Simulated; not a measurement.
# Ru2La2Sn8, r2SCAN with spin-orbit coupling: a self-consistent calculation at fixed positions

Program: an electronic-structure code (development build), plane waves with its own PAW datasets. The cell is a known structure type with other elements put in, at an estimated volume. It was generated, and needn't be a real material.

## Input

Lengths are in Å, energies in eV and positions fractional. Keys for the starting density, mixing and convergence are left out.

```yaml
crystal:
  lattice:
    - [0.0, 6.981117, 0.0]
    - [6.981117, 0.0, 0.0]
    - [3.490559, 3.490559, -6.008731]
  atoms:
    - { symbol: Ru, position: [0.25, 0.25, 0.5] }
    - { symbol: Ru, position: [0.75, 0.75, 0.5] }
    - { symbol: La, position: [0.0, 0.0, 0.0] }
    - { symbol: La, position: [0.5, 0.5, 0.0] }
    - { symbol: Sn, position: [0.7095, 0.5245, 0.266] }
    - { symbol: Sn, position: [0.5245, 0.0245, 0.266] }
    - { symbol: Sn, position: [0.0245, 0.2095, 0.266] }
    - { symbol: Sn, position: [0.2095, 0.7095, 0.266] }
    - { symbol: Sn, position: [0.7905, 0.2905, 0.734] }
    - { symbol: Sn, position: [0.9755, 0.7905, 0.734] }
    - { symbol: Sn, position: [0.4755, 0.9755, 0.734] }
    - { symbol: Sn, position: [0.2905, 0.4755, 0.734] }
kpoints:
  mp_grid: { grid: [3, 3, 3], shift: [0.0, 0.0, 0.5] }
magnetization:
  noncollinear: true
  spin_orbit: true
scf:
  occupations: { method: fermi_dirac }
hamiltonian:
  pseudopotentials: { kind: paw_fr }
  xc: r2scan
basis:
  ecutwfc: 500
```

## Result

- Free energy: -72498.1760 eV per cell, -6041.5147 eV per atom (its zero depends on the PAW datasets)
- Energy extrapolated to zero smearing: -72498.0824 eV per cell
- Valence electrons: 166
- k-points at the start of the run: 6
- Spin: spinor wavefunctions, with every site's spin moment under 0.01 μB

Electrons near each atom are the smooth valence density's integral over a sphere (radii in Å: Ru 1.40, La 1.40, Sn 1.40). The spheres may overlap, only waves up to 11 Å⁻¹ are summed, and the values aren't ionic charges.

| Atom | Electrons |
|---|---|
| Ru 1 | 14.99 |
| Ru 2 | 14.99 |
| La 3 | 8.46 |
| La 4 | 8.46 |
| Sn 5 | 12.26 |
| Sn 6 | 12.26 |
| Sn 7 | 12.26 |
| Sn 8 | 12.26 |
| Sn 9 | 12.26 |
| Sn 10 | 12.26 |
| Sn 11 | 12.26 |
| Sn 12 | 12.26 |

Long-wave Fourier components of the smooth valence density, as its integral over the cell times exp(-iG·r), in electrons:

| h k l | d, Å | Re | Im |
|---|---|---|---|
| 0 0 1 | 6.009 | -21.2 | 0.00 |
| 1 -1 0 | 4.936 | 14.1 | 0.00 |
| 1 1 1 | 4.936 | 14.1 | 0.00 |
| 1 1 0 | 3.814 | -9.63 | 0.00 |
| 1 1 2 | 3.814 | -9.63 | 0.00 |
| 1 -1 1 | 3.814 | -9.63 | 0.00 |
| 1 -1 -1 | 3.814 | -9.63 | 0.00 |
| 0 2 1 | 3.491 | 2.97 | 0.00 |
| 2 0 1 | 3.491 | 2.97 | 0.00 |
| 1 2 1 | 3.022 | 33.8 | 0.00 |
| 1 2 2 | 3.022 | 33.8 | 0.00 |
| 1 -2 0 | 3.022 | -33.8 | 0.00 |
| 1 -2 -1 | 3.022 | -33.8 | 0.00 |
| 2 1 1 | 3.022 | -33.8 | 0.00 |

This state isn't known to be the ground state.
